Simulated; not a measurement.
# Cs2Cl6Re, RPBE +U: a self-consistent calculation at fixed positions

Program: an electronic-structure code (development build), plane waves with its own PAW datasets. The cell is strained, with displaced atoms. It was generated, and needn't be a real material.

## Input

Lengths are in Å, energies in eV and positions fractional. Keys for the starting density, mixing and convergence are left out.

```yaml
crystal:
  lattice:
    - [0.022162, 5.196043, 5.105834]
    - [5.147081, -0.049006, 5.177002]
    - [5.047431, 5.16756, 0.050644]
  atoms:
    - { symbol: Cs, position: [0.253159, 0.251138, 0.234769] }
    - { symbol: Cs, position: [0.74355, 0.740141, 0.758947] }
    - { symbol: Cl, position: [0.765413, 0.233176, 0.240556] }
    - { symbol: Cl, position: [0.228609, 0.768837, 0.234905] }
    - { symbol: Cl, position: [0.221795, 0.763843, 0.774485] }
    - { symbol: Cl, position: [0.774962, 0.230483, 0.756783] }
    - { symbol: Cl, position: [0.232238, 0.238305, 0.76162] }
    - { symbol: Cl, position: [0.79136, 0.779031, 0.211582] }
    - { symbol: Re, position: [0.003304, 0.996624, 0.000259] }
kpoints:
  mp_grid: { grid: [3, 3, 3], shift: [0.0, 0.0, 0.5] }
magnetization:
  spin_polarized: false
scf:
  occupations: { method: gaussian, width: 0.0937 }
  lower_state_search: "off"
hamiltonian:
  pseudopotentials: { kind: paw }
  xc: rpbe
  hubbard:
    projectors: all-electron-ortho-atomic
    sites: [{ species: Re, l: d, u: 4.79, j: 0.64 }]
basis:
  ecutwfc: 420
```

## Result

- Free energy: -28747.6354 eV per cell, -3194.1817 eV per atom (its zero depends on the PAW datasets)
- Energy extrapolated to zero smearing: -28747.6185 eV per cell
- Valence electrons: 75
- k-points at the start of the run: 14
- Spin: not polarised

Electrons near each atom are the smooth valence density's integral over a sphere (radii in Å: Cs 1.40, Cl 1.28, Re 1.40). The spheres may overlap, only waves up to 11 Å⁻¹ are summed, and the values aren't ionic charges.

| Atom | Electrons |
|---|---|
| Cs 1 | 6.71 |
| Cs 2 | 6.71 |
| Cl 3 | 6.26 |
| Cl 4 | 6.27 |
| Cl 5 | 6.30 |
| Cl 6 | 6.25 |
| Cl 7 | 6.25 |
| Cl 8 | 6.37 |
| Re 9 | 13.63 |

Eigenvalues of the Hubbard occupation matrices (for one spin):

- Re 9 5d: 0.26 0.37 0.42 0.69 0.98

Long-wave Fourier components of the smooth valence density, as the integral over the cell of the density times exp(-iG·r), in electrons:

| h k l | d, Å | Re | Im |
|---|---|---|---|
| 0 1 0 | 6.015 | 16.2 | 0.10 |
| 1 1 1 | 5.940 | 16.1 | -0.14 |
| 1 0 0 | 5.903 | 17.5 | -0.40 |
| 0 0 1 | 5.860 | 17.3 | 0.16 |
| 1 0 1 | 5.206 | 11.3 | -0.76 |
| 1 1 0 | 5.115 | 11.9 | 1.37 |
| 0 1 1 | 5.085 | 11.3 | 0.73 |
| 1 -1 0 | 3.665 | 9.60 | -0.88 |
| 0 1 -1 | 3.655 | 9.77 | 2.19 |
| 1 2 1 | 3.650 | 9.61 | 1.82 |
| 2 1 1 | 3.642 | 9.70 | 1.66 |
| 1 1 2 | 3.611 | 9.11 | 0.96 |
| 1 0 -1 | 3.564 | 9.66 | -0.03 |
| 1 -1 1 | 3.151 | 8.26 | -0.39 |

A later search on this cell and these settings reached a state 1.3 meV per atom lower, so the state above isn't the ground state.
